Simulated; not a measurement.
# Zn6Lu2, a composed functional: a self-consistent calculation at fixed positions

Program: an electronic-structure code (development build), plane waves with its own PAW datasets. The cell is a known structure type with other elements put in, then strained and with its atoms displaced. It was generated, and needn't be a real material.

## Input

Lengths are in Å, energies in eV and positions fractional. Keys for the starting density, mixing and convergence are left out.

```yaml
crystal:
  lattice:
    - [3.193213, 4.72809, 0.001985]
    - [3.204526, -4.73577, -0.009168]
    - [0.0048, -0.005059, -4.290927]
  atoms:
    - { symbol: Zn, position: [0.313363, 0.127174, 0.745359] }
    - { symbol: Zn, position: [0.670744, 0.888638, 0.226648] }
    - { symbol: Zn, position: [0.124746, 0.315335, 0.264691] }
    - { symbol: Zn, position: [0.912262, 0.68893, 0.745684] }
    - { symbol: Lu, position: [0.355818, 0.642295, 0.74315] }
    - { symbol: Lu, position: [0.637479, 0.380815, 0.249922] }
    - { symbol: Zn, position: [0.806343, 0.176607, 0.764928] }
    - { symbol: Zn, position: [0.184648, 0.840346, 0.23739] }
kpoints:
  mp_grid: { grid: [4, 4, 4], shift: [0.5, 0.5, 0.5] }
magnetization:
  spin_polarized: false
scf:
  occupations: { method: fermi_dirac }
  lower_state_search: "off"
hamiltonian:
  pseudopotentials: { kind: paw }
  xc: { exchange: r2scan, correlation: pbe }
basis:
  ecutwfc: 500
```

## Result

- Free energy: -49435.0448 eV per cell, -6179.3806 eV per atom (its zero depends on the PAW datasets)
- Energy extrapolated to zero smearing: -49434.9812 eV per cell
- Valence electrons: 122
- k-points at the start of the run: 32
- Spin: not polarised

Electrons near each atom are the smooth valence density's integral over a sphere (radii in Å: Zn 1.40, Lu 1.40). The spheres may overlap, only waves up to 11 Å⁻¹ are summed, and the values aren't ionic charges.

| Atom | Electrons |
|---|---|
| Zn 1 | 11.48 |
| Zn 2 | 11.46 |
| Zn 3 | 11.41 |
| Zn 4 | 11.50 |
| Lu 5 | 23.04 |
| Lu 6 | 23.00 |
| Zn 7 | 11.44 |
| Zn 8 | 11.51 |

Long-wave Fourier components of the smooth valence density, as its integral over the cell times exp(-iG·r), in electrons:

| h k l | d, Å | Re | Im |
|---|---|---|---|
| 0 1 0 | 5.306 | -11.9 | 0.95 |
| 1 0 0 | 5.294 | -12.4 | -2.75 |
| 1 -1 0 | 4.732 | -6.93 | -1.53 |
| 0 0 1 | 4.291 | 0.83 | 0.12 |
| 0 1 1 | 3.342 | -13.0 | 1.59 |
| 1 0 1 | 3.334 | 16.4 | 4.83 |
| 1 0 -1 | 3.333 | -17.0 | 0.41 |
| 0 1 -1 | 3.331 | 17.9 | 0.01 |
| 1 1 0 | 3.199 | 21.4 | -0.26 |
| 1 -1 -1 | 3.182 | 14.3 | 4.68 |
| 1 -1 1 | 3.175 | -16.2 | -4.19 |
| 1 -2 0 | 2.832 | 8.49 | 5.88 |
| 2 -1 0 | 2.827 | 9.21 | -3.79 |
| 0 2 0 | 2.653 | -20.3 | 1.39 |

This state isn't known to be the ground state.
